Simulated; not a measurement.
# HGa2S4, r2SCAN50: a self-consistent calculation at fixed positions

Program: an electronic-structure code (development build), plane waves with its own PAW datasets. The cell is a known structure type with other elements put in, at an estimated volume. It was generated, and needn't be a real material.

## Input

Lengths are in Å, energies in eV and positions fractional. Keys for the starting density, mixing and convergence are left out.

```yaml
crystal:
  lattice:
    - [3.567705, 0.0, 0.0]
    - [-1.783853, 3.089726, 0.0]
    - [0.0, 0.0, 11.771279]
  atoms:
    - { symbol: H, position: [0.0, 0.0, 0.5] }
    - { symbol: Ga, position: [0.3333, 0.6667, 0.2092] }
    - { symbol: Ga, position: [0.6667, 0.3333, 0.7908] }
    - { symbol: S, position: [0.3333, 0.6667, 0.8694] }
    - { symbol: S, position: [0.6667, 0.3333, 0.1306] }
    - { symbol: S, position: [0.3333, 0.6667, 0.3927] }
    - { symbol: S, position: [0.6667, 0.3333, 0.6073] }
kpoints:
  mp_grid: { grid: [4, 4, 1], shift: [0, 0, 0] }
magnetization:
  spin_polarized: false
scf:
  occupations: { method: fermi_dirac, width: 0.027 }
hamiltonian:
  pseudopotentials: { kind: paw }
  xc: r2scan50
basis:
  ecutwfc: 500
```

## Result

The hybrid ran on the mesh above. Its free energy and density were then corrected to a 6×6×2 mesh, by adding the change that an r2SCAN run showed between the two meshes.

- Free energy: -11213.1275 eV per cell, -1601.8754 eV per atom (its zero depends on the PAW datasets)
- Valence electrons: 51
- k-points at the start of the run: 7
- Spin: not polarised

Electrons near each atom are the smooth valence density's integral over a sphere (radii in Å: H 0.66, Ga 1.40, S 1.32). The spheres may overlap, only waves up to 11 Å⁻¹ are summed, and the values aren't ionic charges.

| Atom | Electrons |
|---|---|
| H 1 | 0.29 |
| Ga 2 | 12.52 |
| Ga 3 | 12.52 |
| S 4 | 5.53 |
| S 5 | 5.53 |
| S 6 | 5.18 |
| S 7 | 5.18 |

Long-wave Fourier components of the smooth valence density, as its integral over the cell times exp(-iG·r), in electrons:

| h k l | d, Å | Re | Im |
|---|---|---|---|
| 0 0 1 | 11.771 | 4.23 | 0.00 |
| 0 0 2 | 5.886 | -17.7 | 0.00 |
| 0 0 3 | 3.924 | -17.1 | 0.00 |
| 0 1 0 | 3.090 | -14.3 | 0.00 |
| 1 0 0 | 3.090 | -14.3 | 0.00 |
| 1 -1 0 | 3.090 | -14.3 | 0.00 |
| 0 1 1 | 2.989 | 11.9 | 0.00 |
| 0 1 -1 | 2.989 | -17.1 | 0.00 |
| 1 0 1 | 2.989 | -17.1 | 0.00 |
| 1 0 -1 | 2.989 | 11.9 | 0.00 |
| 1 -1 1 | 2.989 | 11.9 | 0.00 |
| 1 -1 -1 | 2.989 | -17.1 | 0.00 |
| 0 0 4 | 2.943 | 0.15 | 0.00 |
| 0 1 2 | 2.736 | 7.47 | 0.00 |

This state isn't known to be the ground state.
